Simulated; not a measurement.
# NaBrSe2, a composed functional: a self-consistent calculation at fixed positions

Program: an electronic-structure code (development build), plane waves with its own PAW datasets. The cell is a known structure type with other elements put in, at an estimated volume. It was generated, and needn't be a real material.

## Input

Lengths are in Å, energies in eV and positions fractional. Keys for the starting density, mixing and convergence are left out.

```yaml
crystal:
  lattice:
    - [2.019294, 3.49752, 0.0]
    - [-2.019294, 3.49752, 0.0]
    - [0.0, -2.331676, 7.113123]
  atoms:
    - { symbol: Na, position: [0.0, 0.0, 0.0] }
    - { symbol: Br, position: [0.5, 0.5, 0.5] }
    - { symbol: Se, position: [0.23958, 0.23958, 0.71874] }
    - { symbol: Se, position: [0.76042, 0.76042, 0.28126] }
kpoints:
  mp_grid: { grid: [5, 5, 3], shift: [0.5, 0.5, 0.5] }
magnetization:
  spin_polarized: false
scf:
  occupations: { method: fermi_dirac }
  lower_state_search: "off"
hamiltonian:
  pseudopotentials: { kind: paw }
  xc: { exchange: { b88: 0.38, slater: 0.62 }, correlation: lyp }
basis:
  ecutwfc: 420
```

## Result

- Free energy: -14968.1239 eV per cell, -3742.0310 eV per atom (its zero depends on the PAW datasets)
- Energy extrapolated to zero smearing: -14968.0454 eV per cell
- Valence electrons: 48
- k-points at the start of the run: 24
- Spin: not polarised

Electrons near each atom are the smooth valence density's integral over a sphere (radii in Å: Na 1.40, Br 1.40, Se 1.40). The spheres may overlap, only waves up to 11 Å⁻¹ are summed, and the values aren't ionic charges.

| Atom | Electrons |
|---|---|
| Na 1 | 8.27 |
| Br 2 | 5.87 |
| Se 3 | 14.77 |
| Se 4 | 14.77 |

Long-wave Fourier components of the smooth valence density, as its integral over the cell times exp(-iG·r), in electrons:

| h k l | d, Å | Re | Im |
|---|---|---|---|
| 0 0 1 | 7.113 | -3.35 | 0.00 |
| 0 0 2 | 3.557 | -11.5 | 0.00 |
| 0 1 0 | 3.451 | 5.12 | 0.00 |
| 1 0 0 | 3.451 | 5.12 | 0.00 |
| 1 1 -1 | 3.451 | 5.10 | 0.00 |
| 0 1 -1 | 3.324 | -12.7 | 0.00 |
| 1 0 -1 | 3.324 | -12.7 | 0.00 |
| 1 1 0 | 3.324 | -12.7 | 0.00 |
| 0 1 1 | 2.925 | 29.8 | 0.00 |
| 1 0 1 | 2.925 | 29.8 | 0.00 |
| 1 1 -2 | 2.925 | 29.8 | 0.00 |
| 0 1 -2 | 2.705 | 10.6 | 0.00 |
| 1 0 -2 | 2.705 | 10.6 | 0.00 |
| 1 1 1 | 2.705 | 10.6 | 0.00 |

This state isn't known to be the ground state.
